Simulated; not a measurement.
# Gd2Zn6Ge3, a composed functional: a self-consistent calculation at fixed positions

Program: an electronic-structure code (development build), plane waves with its own PAW datasets. The cell is strained, with displaced atoms. It was generated, and needn't be a real material.

## Input

Lengths are in Å, energies in eV and positions fractional. Keys for the starting density, mixing and convergence are left out.

```yaml
crystal:
  lattice:
    - [3.772314, 6.654558, -0.00766]
    - [-3.745914, 6.639315, -0.055639]
    - [0.025459, -0.019392, 4.030991]
  atoms:
    - { symbol: Gd, position: [0.315911, 0.353456, 0.924321] }
    - { symbol: Gd, position: [0.63974, 0.700677, 0.971678] }
    - { symbol: Zn, position: [0.726704, 0.279169, 0.512689] }
    - { symbol: Zn, position: [0.253804, 0.039689, 0.500014] }
    - { symbol: Zn, position: [0.057574, 0.688935, 0.571734] }
    - { symbol: Ge, position: [0.375469, 0.623436, 0.497665] }
    - { symbol: Ge, position: [0.613772, 0.994191, 0.489004] }
    - { symbol: Ge, position: [0.974688, 0.405523, 0.526774] }
    - { symbol: Zn, position: [0.207884, 0.833166, 0.063105] }
    - { symbol: Zn, position: [0.798543, 0.012114, 0.935856] }
    - { symbol: Zn, position: [4.9e-05, 0.174205, 0.034947] }
kpoints:
  mp_grid: { grid: [3, 3, 5], shift: [0.0, 0.0, 0.0] }
magnetization:
  spin_polarized: false
scf:
  occupations: { method: tetrahedron }
  lower_state_search: "off"
hamiltonian:
  pseudopotentials: { kind: paw }
  xc: { exchange: { rpbe: 0.66, slater: 0.34 }, correlation: pbe }
basis:
  ecutwfc: 420
```

## Result

- Free energy: -50975.3055 eV per cell, -4634.1187 eV per atom (its zero depends on the PAW datasets)
- Valence electrons: 150
- k-points at the start of the run: 23
- Spin: not polarised

Electrons near each atom are the smooth valence density's integral over a sphere (radii in Å: Gd 1.40, Zn 1.40, Ge 1.40). The spheres may overlap, only waves up to 11 Å⁻¹ are summed, and the values aren't ionic charges.

| Atom | Electrons |
|---|---|
| Gd 1 | 15.88 |
| Gd 2 | 15.85 |
| Zn 3 | 11.32 |
| Zn 4 | 11.39 |
| Zn 5 | 11.46 |
| Ge 6 | 13.27 |
| Ge 7 | 13.08 |
| Ge 8 | 13.13 |
| Zn 9 | 11.64 |
| Zn 10 | 11.49 |
| Zn 11 | 11.58 |

Long-wave Fourier components of the smooth valence density, as its integral over the cell times exp(-iG·r), in electrons:

| h k l | d, Å | Re | Im |
|---|---|---|---|
| 1 1 0 | 6.647 | 4.90 | -2.51 |
| 1 0 0 | 6.555 | 3.09 | -5.02 |
| 0 1 0 | 6.532 | 4.76 | 0.33 |
| 0 0 1 | 4.031 | -9.86 | 12.2 |
| 2 1 0 | 3.824 | 2.66 | -15.3 |
| 1 2 0 | 3.811 | 0.25 | 6.12 |
| 1 -1 0 | 3.759 | -7.37 | 22.2 |
| 1 1 -1 | 3.461 | 14.0 | 5.43 |
| 0 1 -1 | 3.455 | 6.25 | 9.82 |
| 1 0 1 | 3.443 | -1.59 | 1.78 |
| 1 1 1 | 3.432 | -8.36 | -8.47 |
| 1 0 -1 | 3.424 | 3.71 | 0.49 |
| 0 1 1 | 3.406 | 10.3 | -3.62 |
| 2 2 0 | 3.323 | -9.16 | -0.91 |

This state isn't known to be the ground state.
